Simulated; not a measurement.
# Li8Zn4Si4, PBE: a self-consistent calculation at fixed positions

Program: an electronic-structure code (development build), plane waves with its own PAW datasets. The cell is disordered. It was generated, and needn't be a real material.

## Input

Lengths are in Å, energies in eV and positions fractional. Keys for the starting density, mixing and convergence are left out.

```yaml
crystal:
  lattice:
    - [7.513908, -0.673416, -0.792842]
    - [1.141485, 5.432743, 1.238807]
    - [-1.245182, 0.249151, 6.514582]
  atoms:
    - { symbol: Li, position: [0.117036, 0.232495, 0.676367] }
    - { symbol: Li, position: [0.991874, 0.402184, 0.185651] }
    - { symbol: Zn, position: [0.338587, 0.671793, 0.164604] }
    - { symbol: Zn, position: [0.657431, 0.291169, 0.269397] }
    - { symbol: Li, position: [0.481209, 0.912266, 0.45022] }
    - { symbol: Li, position: [0.818281, 0.033829, 0.693457] }
    - { symbol: Zn, position: [0.006477, 0.894066, 0.090019] }
    - { symbol: Zn, position: [0.316102, 0.813258, 0.773275] }
    - { symbol: Si, position: [0.858734, 0.58557, 0.446463] }
    - { symbol: Si, position: [0.623472, 0.733392, 0.063657] }
    - { symbol: Li, position: [0.19226, 0.621576, 0.464309] }
    - { symbol: Li, position: [0.721411, 0.589919, 0.773915] }
    - { symbol: Li, position: [0.501732, 0.31919, 0.578553] }
    - { symbol: Li, position: [0.278051, 0.209546, 0.086639] }
    - { symbol: Si, position: [0.96552, 0.996644, 0.413458] }
    - { symbol: Si, position: [0.061571, 0.587355, 0.837042] }
kpoints:
  mp_grid: { grid: [3, 4, 3], shift: [0.5, 0.5, 0.0] }
magnetization:
  spin_polarized: false
scf:
  occupations: { method: fermi_dirac }
  lower_state_search: "off"
hamiltonian:
  pseudopotentials: { kind: paw }
  xc: pbe
basis:
  ecutwfc: 420
```

## Result

- Free energy: -17455.2015 eV per cell, -1090.9501 eV per atom (its zero depends on the PAW datasets)
- Energy extrapolated to zero smearing: -17455.1068 eV per cell
- Valence electrons: 88
- k-points at the start of the run: 18
- Spin: not polarised

Electrons near each atom are the smooth valence density's integral over a sphere (radii in Å: Li 1.40, Zn 1.40, Si 1.40). The spheres may overlap, only waves up to 11 Å⁻¹ are summed, and the values aren't ionic charges.

| Atom | Electrons |
|---|---|
| Li 1 | 2.93 |
| Li 2 | 2.88 |
| Zn 3 | 11.37 |
| Zn 4 | 11.24 |
| Li 5 | 2.66 |
| Li 6 | 2.82 |
| Zn 7 | 11.26 |
| Zn 8 | 11.31 |
| Si 9 | 3.32 |
| Si 10 | 3.22 |
| Li 11 | 3.08 |
| Li 12 | 2.82 |
| Li 13 | 2.56 |
| Li 14 | 2.64 |
| Si 15 | 3.29 |
| Si 16 | 3.28 |

Long-wave Fourier components of the smooth valence density, as its integral over the cell times exp(-iG·r), in electrons:

| h k l | d, Å | Re | Im |
|---|---|---|---|
| 1 0 0 | 7.158 | 1.01 | -8.57 |
| 0 0 1 | 6.146 | 8.24 | -13.0 |
| 1 0 -1 | 5.638 | -3.74 | -9.23 |
| 0 1 0 | 5.484 | 0.89 | 16.5 |
| 1 1 0 | 4.744 | 27.4 | -0.09 |
| 0 1 1 | 4.721 | -4.19 | 17.5 |
| 1 -1 -1 | 4.145 | 8.36 | 1.25 |
| 1 0 1 | 4.065 | 12.3 | -6.01 |
| 1 -1 0 | 4.045 | -11.8 | -3.32 |
| 1 1 1 | 3.764 | 17.3 | -13.3 |
| 1 1 -1 | 3.747 | -3.14 | 12.5 |
| 0 1 -1 | 3.661 | 9.58 | 5.56 |
| 2 0 -1 | 3.640 | 7.75 | 9.95 |
| 2 0 0 | 3.579 | -2.72 | 4.13 |

This state isn't known to be the ground state.
